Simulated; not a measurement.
# MnGa6Gd2, a composed functional: a self-consistent calculation at fixed positions

Program: an electronic-structure code (development build), plane waves with its own PAW datasets. The cell is strained, with displaced atoms. It was generated, and needn't be a real material.

## Input

Lengths are in Å, energies in eV and positions fractional. Keys for the starting density, mixing and convergence are left out.

```yaml
crystal:
  lattice:
    - [-0.026023, 4.411638, 4.346826]
    - [4.381887, -0.035935, 4.356738]
    - [4.383307, 4.42297, -0.037355]
  atoms:
    - { symbol: Mn, position: [0.51889, 0.426397, 0.528967] }
    - { symbol: Ga, position: [0.807272, 0.214428, 0.200655] }
    - { symbol: Ga, position: [0.212592, 0.782645, 0.237363] }
    - { symbol: Ga, position: [0.215636, 0.755832, 0.783018] }
    - { symbol: Ga, position: [0.786263, 0.15116, 0.889731] }
    - { symbol: Ga, position: [0.147646, 0.269635, 0.800807] }
    - { symbol: Ga, position: [0.77901, 0.764797, 0.202756] }
    - { symbol: Gd, position: [0.274656, 0.20256, 0.263642] }
    - { symbol: Gd, position: [0.759981, 0.75811, 0.716672] }
kpoints:
  mp_grid: { grid: [4, 4, 4], shift: [0.5, 0.0, 0.5] }
magnetization:
  spin_polarized: false
scf:
  occupations: { method: gaussian, width: 0.1707 }
  lower_state_search: "off"
hamiltonian:
  pseudopotentials: { kind: paw }
  xc: { exchange: pbe, correlation: pbe }
basis:
  ecutwfc: 420
```

## Result

- Free energy: -45248.4967 eV per cell, -5027.6107 eV per atom (its zero depends on the PAW datasets)
- Energy extrapolated to zero smearing: -45247.9761 eV per cell
- Valence electrons: 129
- k-points at the start of the run: 32
- Spin: not polarised

Electrons near each atom are the smooth valence density's integral over a sphere (radii in Å: Mn 1.40, Ga 1.40, Gd 1.40). The spheres may overlap, only waves up to 11 Å⁻¹ are summed, and the values aren't ionic charges.

| Atom | Electrons |
|---|---|
| Mn 1 | 14.41 |
| Ga 2 | 12.49 |
| Ga 3 | 12.02 |
| Ga 4 | 12.07 |
| Ga 5 | 12.54 |
| Ga 6 | 12.33 |
| Ga 7 | 12.24 |
| Gd 8 | 15.88 |
| Gd 9 | 15.91 |

Long-wave Fourier components of the smooth valence density, as its integral over the cell times exp(-iG·r), in electrons:

| h k l | d, Å | Re | Im |
|---|---|---|---|
| 0 0 1 | 5.100 | 4.94 | -1.71 |
| 0 1 0 | 5.098 | 4.69 | -3.11 |
| 1 0 0 | 5.083 | 5.95 | 3.34 |
| 1 1 1 | 5.043 | -1.68 | -2.90 |
| 1 0 1 | 4.435 | 12.7 | 8.05 |
| 0 1 1 | 4.396 | 7.00 | -10.9 |
| 1 1 0 | 4.370 | 7.12 | 6.35 |
| 1 -1 0 | 3.131 | 14.2 | 0.65 |
| 0 1 -1 | 3.130 | 20.3 | 3.53 |
| 1 1 2 | 3.113 | 21.6 | 9.79 |
| 1 0 -1 | 3.109 | 19.1 | 2.68 |
| 2 1 1 | 3.096 | 19.3 | -2.74 |
| 1 2 1 | 3.089 | 11.5 | 7.80 |
| 1 -1 1 | 2.679 | -25.6 | 15.6 |

This state isn't known to be the ground state.
